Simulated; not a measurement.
# PdFe3, PBEsol: a self-consistent calculation at fixed positions

Program: an electronic-structure code (development build), plane waves with its own PAW datasets. The cell is a crystal's, with a point defect. It was generated, and needn't be a real material.

## Input

Lengths are in Å, energies in eV and positions fractional. Keys for the starting density, mixing and convergence are left out.

```yaml
crystal:
  lattice:
    - [3.740426, -0.019555, -0.100016]
    - [-0.019555, 3.76703, 0.033568]
    - [-0.100016, 0.033568, 3.659568]
  atoms:
    - { symbol: Pd, position: [0.990979, 0.571539, 0.494057] }
    - { symbol: Fe, position: [0.494536, 0.006595, 0.450731] }
    - { symbol: Fe, position: [0.518109, 0.532602, 0.98807] }
    - { symbol: Fe, position: [0.942976, 0.950336, 0.051043] }
kpoints:
  mp_grid: { grid: [5, 5, 5], shift: [0.0, 0.0, 0.0] }
magnetization:
  spin_polarized: false
scf:
  occupations: { method: fermi_dirac }
  lower_state_search: "off"
hamiltonian:
  pseudopotentials: { kind: paw }
  xc: pbesol
basis:
  ecutwfc: 420
```

## Result

- Free energy: -20250.4672 eV per cell, -5062.6168 eV per atom (its zero depends on the PAW datasets)
- Energy extrapolated to zero smearing: -20250.3094 eV per cell
- Valence electrons: 66
- k-points at the start of the run: 63
- Spin: not polarised

Electrons near each atom are the smooth valence density's integral over a sphere (radii in Å: Pd 1.40, Fe 1.40). The spheres may overlap, only waves up to 11 Å⁻¹ are summed, and the values aren't ionic charges.

| Atom | Electrons |
|---|---|
| Pd 1 | 17.72 |
| Fe 2 | 15.90 |
| Fe 3 | 15.90 |
| Fe 4 | 16.27 |

Long-wave Fourier components of the smooth valence density, as the integral over the cell of the density times exp(-iG·r), in electrons:

| h k l | d, Å | Re | Im |
|---|---|---|---|
| 0 1 0 | 3.766 | 0.29 | 11.9 |
| 1 0 0 | 3.736 | -0.08 | 6.27 |
| 0 0 1 | 3.655 | -0.70 | -7.41 |
| 1 0 -1 | 2.686 | -2.47 | 5.62 |
| 1 -1 0 | 2.665 | 1.44 | -4.41 |
| 0 1 1 | 2.647 | -0.59 | -5.68 |
| 1 1 0 | 2.640 | -1.85 | 7.28 |
| 0 1 -1 | 2.600 | -2.40 | 7.89 |
| 1 0 1 | 2.545 | -0.28 | 3.33 |
| 1 -1 -1 | 2.208 | 34.0 | 5.09 |
| 1 1 -1 | 2.167 | 29.1 | -2.15 |
| 1 1 1 | 2.114 | 32.6 | 0.74 |
| 1 -1 1 | 2.103 | 31.9 | 6.42 |
| 0 2 0 | 1.883 | 25.5 | -4.39 |

This state isn't known to be the ground state. Spin polarisation was switched off, and a magnetic state may lie much lower.
